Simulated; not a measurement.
# Sr4Pd4F2, B3LYP: a self-consistent calculation at fixed positions

Program: an electronic-structure code (development build), plane waves with its own PAW datasets. The cell is a known structure type with other elements put in, then strained and with its atoms displaced. It was generated, and needn't be a real material.

## Input

Lengths are in Å, energies in eV and positions fractional. Keys for the starting density, mixing and convergence are left out.

```yaml
crystal:
  lattice:
    - [-5.112481, 0.011988, 2.98301]
    - [5.10506, -0.005877, 2.970221]
    - [-0.017076, 7.649976, 2.984493]
  atoms:
    - { symbol: Sr, position: [0.292921, 0.644592, 0.141991] }
    - { symbol: Sr, position: [0.768074, 0.341321, 0.90153] }
    - { symbol: Sr, position: [0.44226, 0.603559, 0.578789] }
    - { symbol: Sr, position: [0.187353, 0.991015, 0.412225] }
    - { symbol: Pd, position: [0.676739, 0.036209, 0.249653] }
    - { symbol: Pd, position: [0.303178, 0.992389, 0.810704] }
    - { symbol: Pd, position: [0.831449, 0.993705, 0.780575] }
    - { symbol: Pd, position: [0.707479, 0.523821, 0.250752] }
    - { symbol: F, position: [0.007549, 0.963932, 0.055245] }
    - { symbol: F, position: [0.718477, 0.236533, 0.502071] }
kpoints:
  mp_grid: { grid: [2, 2, 2], shift: [0, 0, 0] }
magnetization:
  spin_polarized: false
scf:
  occupations: { method: fermi_dirac }
hamiltonian:
  pseudopotentials: { kind: paw }
  xc: b3lyp
basis:
  ecutwfc: 420
```

## Result

The hybrid ran on the mesh above. Its free energy and density were then corrected to a 4×4×3 mesh, by adding the change that a BLYP run showed between the two meshes.

- Free energy: -43788.8190 eV per cell, -4378.8819 eV per atom (its zero depends on the PAW datasets)
- Valence electrons: 126
- k-points at the start of the run: 8
- Spin: not polarised

Electrons near each atom are the smooth valence density's integral over a sphere (radii in Å: Sr 1.40, Pd 1.40, F 0.96). The spheres may overlap, only waves up to 11 Å⁻¹ are summed, and the values aren't ionic charges.

| Atom | Electrons |
|---|---|
| Sr 1 | 8.11 |
| Sr 2 | 8.18 |
| Sr 3 | 8.05 |
| Sr 4 | 8.09 |
| Pd 5 | 17.42 |
| Pd 6 | 17.24 |
| Pd 7 | 17.28 |
| Pd 8 | 17.30 |
| F 9 | 6.67 |
| F 10 | 6.65 |

Long-wave Fourier components of the smooth valence density, as its integral over the cell times exp(-iG·r), in electrons:

| h k l | d, Å | Re | Im |
|---|---|---|---|
| 0 0 1 | 7.647 | 6.60 | -5.77 |
| 1 -1 0 | 5.109 | -6.10 | -3.94 |
| 1 0 1 | 4.885 | 26.8 | 8.52 |
| 1 0 0 | 4.875 | -8.39 | 24.7 |
| 0 1 1 | 4.871 | 11.2 | 24.9 |
| 0 1 0 | 4.871 | 30.5 | -0.56 |
| 1 -1 1 | 4.255 | -2.98 | 1.57 |
| 1 -1 -1 | 4.241 | 1.85 | -5.94 |
| 0 0 2 | 3.823 | -33.0 | 10.8 |
| 1 0 2 | 3.629 | 5.46 | -17.4 |
| 0 1 2 | 3.619 | -5.76 | 13.9 |
| 0 1 -1 | 3.619 | 3.94 | -16.3 |
| 1 0 -1 | 3.616 | -6.90 | -9.35 |
| 1 -1 2 | 3.066 | 16.1 | -8.76 |

This state isn't known to be the ground state.
